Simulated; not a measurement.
# Se2WRb, HSE06: a self-consistent calculation at fixed positions

Program: an electronic-structure code (development build), plane waves with its own PAW datasets. The cell is a known structure type with other elements put in, at an estimated volume. It was generated, and needn't be a real material.

## Input

Lengths are in Å, energies in eV and positions fractional. Keys for the starting density, mixing and convergence are left out.

```yaml
crystal:
  lattice:
    - [2.109565, 3.65387, 0.0]
    - [-2.109565, 3.65387, 0.0]
    - [-2.109565, 1.217953, 7.583075]
  atoms:
    - { symbol: Se, position: [0.2345, 0.531, 0.7035] }
    - { symbol: Se, position: [0.7655, 0.469, 0.2965] }
    - { symbol: W, position: [0.5, 0.0, 0.5], spin: 1.0 }
    - { symbol: Rb, position: [0.0, 0.0, 0.0] }
kpoints:
  mp_grid: { grid: [5, 5, 3], shift: [0, 0, 0] }
magnetization:
  spin_polarized: true
scf:
  occupations: { method: fermi_dirac }
hamiltonian:
  pseudopotentials: { kind: paw }
  xc: hse06
basis:
  ecutwfc: 420
```

## Result

- Free energy: -24597.6438 eV per cell, -6149.4109 eV per atom (its zero depends on the PAW datasets)
- Energy extrapolated to zero smearing: -24597.6438 eV per cell
- Valence electrons: 55
- k-points at the start of the run: 24
- Spin: collinear
- Total spin moment of the cell: about 3.0 μB

Electrons near each atom are the smooth valence density's integral over a sphere (radii in Å: Se 1.40, W 1.40, Rb 1.40). The spheres may overlap, only waves up to 11 Å⁻¹ are summed, and the values aren't ionic charges. The spin moments are the program's own, from other spheres that don't overlap.

| Atom | Electrons | Spin moment, μB |
|---|---|---|
| Se 1 | 14.99 | -0.07 |
| Se 2 | 14.99 | -0.07 |
| W 3 | 11.81 | 2.43 |
| Rb 4 | 7.47 | -0.01 |

Long-wave Fourier components of the smooth valence density, as its integral over the cell times exp(-iG·r), in electrons:

| h k l | d, Å | Re | Im |
|---|---|---|---|
| 0 0 1 | 7.583 | -13.4 | 0.00 |
| 0 0 2 | 3.792 | -6.47 | 0.00 |
| 0 1 1 | 3.608 | -1.17 | 0.00 |
| 1 0 0 | 3.608 | -1.17 | 0.00 |
| 1 1 0 | 3.608 | -1.17 | 0.00 |
| 0 1 0 | 3.479 | -10.1 | 0.00 |
| 1 0 -1 | 3.479 | -10.1 | 0.00 |
| 1 1 1 | 3.479 | -10.1 | 0.00 |
| 1 0 1 | 3.074 | 32.2 | 0.00 |
| 0 1 2 | 3.074 | 32.2 | 0.00 |
| 1 1 -1 | 3.074 | 32.2 | 0.00 |
| 0 1 -1 | 2.849 | 6.86 | 0.00 |
| 1 0 -2 | 2.849 | 6.86 | 0.00 |
| 1 1 2 | 2.849 | 6.86 | 0.00 |

This state isn't known to be the ground state.
